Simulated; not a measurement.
# PLa, PBE: a self-consistent calculation at fixed positions

Program: an electronic-structure code (development build), plane waves with its own PAW datasets. The cell is a known structure type with other elements put in, at an estimated volume. It was generated, and needn't be a real material.

## Input

Lengths are in Å, energies in eV and positions fractional. Keys for the starting density, mixing and convergence are left out.

```yaml
crystal:
  lattice:
    - [0.0, 2.921221, 2.921221]
    - [2.921221, 0.0, 2.921221]
    - [2.921221, 2.921221, 0.0]
  atoms:
    - { symbol: P, position: [0.0, 0.0, 0.0] }
    - { symbol: La, position: [0.5, 0.5, 0.5] }
kpoints:
  mp_grid: { grid: [5, 5, 5], shift: [0.0, 0.0, 0.0] }
magnetization:
  spin_polarized: false
scf:
  occupations: { method: cold, width: 0.0149 }
  lower_state_search: "off"
hamiltonian:
  pseudopotentials: { kind: paw }
  xc: pbe
basis:
  ecutwfc: 420
```

## Result

- Free energy: -7008.7832 eV per cell, -3504.3916 eV per atom (its zero depends on the PAW datasets)
- Energy extrapolated to zero smearing: -7008.7831 eV per cell
- Valence electrons: 16
- k-points at the start of the run: 10
- Spin: not polarised

Electrons near each atom are the smooth valence density's integral over a sphere (radii in Å: P 1.39, La 1.40). The spheres may overlap, only waves up to 11 Å⁻¹ are summed, and the values aren't ionic charges.

| Atom | Electrons |
|---|---|
| P 1 | 4.64 |
| La 2 | 8.27 |

Long-wave Fourier components of the smooth valence density, as its integral over the cell times exp(-iG·r), in electrons:

| h k l | d, Å | Re | Im |
|---|---|---|---|
| 0 0 1 | 3.373 | -2.48 | 0.00 |
| 0 1 0 | 3.373 | -2.48 | 0.00 |
| 1 0 0 | 3.373 | -2.48 | 0.00 |
| 1 1 1 | 3.373 | -2.48 | 0.00 |
| 0 1 1 | 2.921 | 5.57 | 0.00 |
| 1 0 1 | 2.921 | 5.57 | 0.00 |
| 1 1 0 | 2.921 | 5.57 | 0.00 |
| 0 1 -1 | 2.066 | 1.98 | 0.00 |
| 1 0 -1 | 2.066 | 1.98 | 0.00 |
| 1 1 2 | 2.066 | 1.98 | 0.00 |
| 1 2 1 | 2.066 | 1.98 | 0.00 |
| 1 -1 0 | 2.066 | 1.98 | 0.00 |
| 2 1 1 | 2.066 | 1.98 | 0.00 |
| 1 1 -1 | 1.762 | -0.81 | 0.00 |

This state isn't known to be the ground state.
